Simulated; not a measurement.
# SnHfPt, r2SCAN: a self-consistent calculation at fixed positions

Program: an electronic-structure code (development build), plane waves with its own PAW datasets. The cell is a known structure type with other elements put in, then strained and with its atoms displaced. It was generated, and needn't be a real material.

## Input

Lengths are in Å, energies in eV and positions fractional. Keys for the starting density, mixing and convergence are left out.

```yaml
crystal:
  lattice:
    - [0.016444, 3.145333, 3.150407]
    - [3.164221, 0.001008, 3.165842]
    - [3.130916, 3.127463, 0.034313]
  atoms:
    - { symbol: Sn, position: [0.505356, 0.495357, 0.502939] }
    - { symbol: Hf, position: [0.004084, 0.016683, 0.000495] }
    - { symbol: Pt, position: [0.247415, 0.258382, 0.246573] }
kpoints:
  mp_grid: { grid: [5, 5, 5], shift: [0.5, 0.0, 0.0] }
magnetization:
  spin_polarized: false
scf:
  occupations: { method: gaussian, width: 0.0525 }
  lower_state_search: "off"
hamiltonian:
  pseudopotentials: { kind: paw }
  xc: r2scan
basis:
  ecutwfc: 500
```

## Result

- Free energy: -34311.6630 eV per cell, -11437.2210 eV per atom (its zero depends on the PAW datasets)
- Energy extrapolated to zero smearing: -34311.6630 eV per cell
- Valence electrons: 58
- k-points at the start of the run: 63
- Spin: not polarised

Electrons near each atom are the smooth valence density's integral over a sphere (radii in Å: Sn 1.40, Hf 1.40, Pt 1.40). The spheres may overlap, only waves up to 11 Å⁻¹ are summed, and the values aren't ionic charges.

| Atom | Electrons |
|---|---|
| Sn 1 | 12.52 |
| Hf 2 | 24.01 |
| Pt 3 | 17.40 |

Long-wave Fourier components of the smooth valence density, as the integral over the cell of the density times exp(-iG·r), in electrons:

| h k l | d, Å | Re | Im |
|---|---|---|---|
| 1 1 1 | 3.644 | 9.92 | 10.4 |
| 0 1 0 | 3.643 | 9.15 | -15.0 |
| 1 0 0 | 3.619 | 10.1 | -12.9 |
| 0 0 1 | 3.591 | 10.2 | -12.5 |
| 1 1 0 | 3.141 | 14.9 | -1.96 |
| 0 1 1 | 3.139 | 14.9 | -1.49 |
| 1 0 1 | 3.136 | 15.0 | -1.38 |
| 1 2 1 | 2.238 | 26.9 | -3.71 |
| 2 1 1 | 2.226 | 26.9 | -2.49 |
| 1 -1 0 | 2.225 | 27.0 | 1.22 |
| 1 1 2 | 2.212 | 26.8 | -2.04 |
| 0 1 -1 | 2.212 | 26.8 | -1.64 |
| 1 0 -1 | 2.203 | 26.8 | -0.43 |
| 2 2 1 | 1.904 | 5.90 | -8.50 |

This state isn't known to be the ground state.
